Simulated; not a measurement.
# Ge2Tb2Mo2, LDA: a self-consistent calculation at fixed positions

Program: an electronic-structure code (development build), plane waves with its own PAW datasets. The cell is a known structure type with other elements put in, at an estimated volume. It was generated, and needn't be a real material.

## Input

Lengths are in Å, energies in eV and positions fractional. Keys for the starting density, mixing and convergence are left out.

```yaml
crystal:
  lattice:
    - [4.095699, 0.0, 0.0]
    - [0.0, 4.095699, 0.0]
    - [0.0, 0.0, 7.742374]
  atoms:
    - { symbol: Ge, position: [0.25, 0.25, 0.2427] }
    - { symbol: Ge, position: [0.75, 0.75, 0.7573] }
    - { symbol: Tb, position: [0.25, 0.25, 0.6526] }
    - { symbol: Tb, position: [0.75, 0.75, 0.3474] }
    - { symbol: Mo, position: [0.75, 0.25, 0.0] }
    - { symbol: Mo, position: [0.25, 0.75, 0.0] }
kpoints:
  mp_grid: { grid: [5, 5, 3], shift: [0.5, 0.5, 0.5] }
magnetization:
  spin_polarized: false
scf:
  occupations: { method: fermi_dirac, width: 0.0177 }
  lower_state_search: "off"
hamiltonian:
  pseudopotentials: { kind: paw }
  xc: lda
basis:
  ecutwfc: 420
```

## Result

- Free energy: -37576.2080 eV per cell, -6262.7013 eV per atom (its zero depends on the PAW datasets)
- Energy extrapolated to zero smearing: -37576.1383 eV per cell
- Valence electrons: 94
- k-points at the start of the run: 12
- Spin: not polarised

Electrons near each atom are the smooth valence density's integral over a sphere (radii in Å: Ge 1.40, Tb 1.40, Mo 1.40). The spheres may overlap, only waves up to 11 Å⁻¹ are summed, and the values aren't ionic charges.

| Atom | Electrons |
|---|---|
| Ge 1 | 13.12 |
| Ge 2 | 13.12 |
| Tb 3 | 16.89 |
| Tb 4 | 16.89 |
| Mo 5 | 12.49 |
| Mo 6 | 12.49 |

Long-wave Fourier components of the smooth valence density, as its integral over the cell times exp(-iG·r), in electrons:

| h k l | d, Å | Re | Im |
|---|---|---|---|
| 0 0 1 | 7.742 | 6.67 | 0.00 |
| 0 0 2 | 3.871 | -12.3 | 0.00 |
| 0 1 1 | 3.620 | 0.30 | 0.00 |
| 0 1 -1 | 3.620 | -0.30 | 0.00 |
| 1 0 1 | 3.620 | 0.30 | 0.00 |
| 1 0 -1 | 3.620 | -0.30 | 0.00 |
| 1 1 0 | 2.896 | -26.9 | 0.00 |
| 1 -1 0 | 2.896 | 26.9 | 0.00 |
| 0 1 2 | 2.813 | -22.4 | 0.00 |
| 0 1 -2 | 2.813 | 22.4 | 0.00 |
| 1 0 2 | 2.813 | -22.4 | 0.00 |
| 1 0 -2 | 2.813 | 22.4 | 0.00 |
| 1 1 1 | 2.712 | 25.2 | 0.00 |
| 1 1 -1 | 2.712 | 25.2 | 0.00 |

This state isn't known to be the ground state.
